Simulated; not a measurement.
# SP, PBE: a self-consistent calculation at fixed positions

Program: an electronic-structure code (development build), plane waves with its own PAW datasets. The system is an isolated atom, molecule or cluster in a periodic box.

## Input

Lengths are in Å, energies in eV and positions fractional. Keys for the starting density, mixing and convergence are left out.

```yaml
crystal:
  lattice:
    - [9.582534, 0.0, 0.0]
    - [0.0, 11.924451, 0.0]
    - [0.0, 0.0, 10.45886]
  atoms:
    - { symbol: S, position: [0.449937, 0.120217, 0.480369] }
    - { symbol: P, position: [0.449577, 0.953326, 0.382747] }
kpoints:
  mp_grid: { grid: [1, 1, 1], shift: [0.0, 0.0, 0.0] }
magnetization:
  spin_polarized: false
scf:
  occupations: { method: gaussian, width: 0.0604 }
  lower_state_search: "off"
hamiltonian:
  pseudopotentials: { kind: paw }
  xc: pbe
basis:
  ecutwfc: 420
```

## Result

- Free energy: -1654.9339 eV per cell, -827.4669 eV per atom (its zero depends on the PAW datasets)
- Energy extrapolated to zero smearing: -1654.9067 eV per cell
- Valence electrons: 11
- k-points at the start of the run: 1
- Spin: not polarised

Electrons near each atom are the smooth valence density's integral over a sphere (radii in Å: S 1.32, P 1.39). The spheres may overlap, only waves up to 11 Å⁻¹ are summed, and the values aren't ionic charges.

| Atom | Electrons |
|---|---|
| S 1 | 4.99 |
| P 2 | 3.94 |

Long-wave Fourier components of the smooth valence density, as its integral over the cell times exp(-iG·r), in electrons:

| h k l | d, Å | Re | Im |
|---|---|---|---|
| 0 1 0 | 11.925 | 8.60 | -2.64 |
| 0 0 1 | 10.459 | -8.93 | -3.70 |
| 1 0 0 | 9.582 | -9.47 | -3.09 |
| 0 1 1 | 7.863 | -6.54 | -0.42 |
| 0 1 -1 | 7.863 | -7.17 | 5.89 |
| 1 1 0 | 7.470 | -8.15 | -0.10 |
| 1 -1 0 | 7.470 | -6.65 | -4.73 |
| 1 0 1 | 7.065 | 6.66 | 5.68 |
| 1 0 -1 | 7.065 | 8.74 | -0.65 |
| 1 1 1 | 6.079 | 5.54 | 2.15 |
| 1 1 -1 | 6.079 | 7.83 | -3.08 |
| 1 -1 1 | 6.079 | 4.51 | 7.10 |
| 1 -1 -1 | 6.079 | 5.76 | 1.53 |
| 0 2 0 | 5.962 | 3.46 | -2.86 |

This state isn't known to be the ground state.
